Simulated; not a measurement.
# O4Cl2Cd2Bi2, PBE: a self-consistent calculation at fixed positions

Program: an electronic-structure code (development build), plane waves with its own PAW datasets. The cell is strained, with displaced atoms. It was generated, and needn't be a real material.

## Input

Lengths are in Å, energies in eV and positions fractional. Keys for the starting density, mixing and convergence are left out.

```yaml
crystal:
  lattice:
    - [7.549026, 0.076259, -0.031077]
    - [0.041605, 4.195312, 0.015647]
    - [-1.229188, 0.010269, 5.990089]
  atoms:
    - { symbol: O, position: [0.854977, 0.247683, 0.478864] }
    - { symbol: O, position: [0.136965, 0.758719, 0.489728] }
    - { symbol: O, position: [0.383611, 0.220825, 0.56311] }
    - { symbol: O, position: [0.591002, 0.779842, 0.433804] }
    - { symbol: Cl, position: [0.807228, 0.738304, 0.037036] }
    - { symbol: Cl, position: [0.16684, 0.251236, 0.935488] }
    - { symbol: Cd, position: [0.907916, 0.779285, 0.675738] }
    - { symbol: Cd, position: [0.071432, 0.247419, 0.329025] }
    - { symbol: Bi, position: [0.600707, 0.295193, 0.301399] }
    - { symbol: Bi, position: [0.382896, 0.737849, 0.686172] }
kpoints:
  mp_grid: { grid: [3, 4, 3], shift: [0.5, 0.5, 0.5] }
magnetization:
  spin_polarized: false
scf:
  occupations: { method: fermi_dirac }
  lower_state_search: "off"
hamiltonian:
  pseudopotentials: { kind: paw }
  xc: pbe
basis:
  ecutwfc: 420
```

## Result

- Free energy: -45731.6333 eV per cell, -4573.1633 eV per atom (its zero depends on the PAW datasets)
- Energy extrapolated to zero smearing: -45731.6333 eV per cell
- Valence electrons: 108
- k-points at the start of the run: 18
- Spin: not polarised

Electrons near each atom are the smooth valence density's integral over a sphere (radii in Å: O 0.95, Cl 1.28, Cd 1.40, Bi 1.40). The spheres may overlap, only waves up to 11 Å⁻¹ are summed, and the values aren't ionic charges.

| Atom | Electrons |
|---|---|
| O 1 | 5.73 |
| O 2 | 5.70 |
| O 3 | 5.63 |
| O 4 | 5.62 |
| Cl 5 | 6.22 |
| Cl 6 | 6.20 |
| Cd 7 | 18.60 |
| Cd 8 | 18.74 |
| Bi 9 | 12.82 |
| Bi 10 | 12.89 |

Long-wave Fourier components of the smooth valence density, as its integral over the cell times exp(-iG·r), in electrons:

| h k l | d, Å | Re | Im |
|---|---|---|---|
| 1 0 0 | 7.388 | 15.3 | 0.88 |
| 0 0 1 | 5.985 | -35.5 | -0.33 |
| 1 0 -1 | 5.201 | -6.72 | 0.94 |
| 1 0 1 | 4.244 | 1.63 | 1.53 |
| 0 1 0 | 4.195 | 1.40 | 0.08 |
| 2 0 0 | 3.694 | 14.4 | 1.82 |
| 1 1 0 | 3.681 | -5.53 | -1.99 |
| 1 -1 0 | 3.615 | 13.0 | 1.59 |
| 2 0 -1 | 3.478 | 26.1 | 2.74 |
| 0 1 1 | 3.447 | -38.5 | 3.86 |
| 0 1 -1 | 3.423 | 33.2 | -3.88 |
| 1 1 -1 | 3.278 | 7.20 | 2.30 |
| 1 -1 -1 | 3.252 | -3.52 | -3.81 |
| 1 1 1 | 3.010 | -20.2 | -1.00 |

This state isn't known to be the ground state.
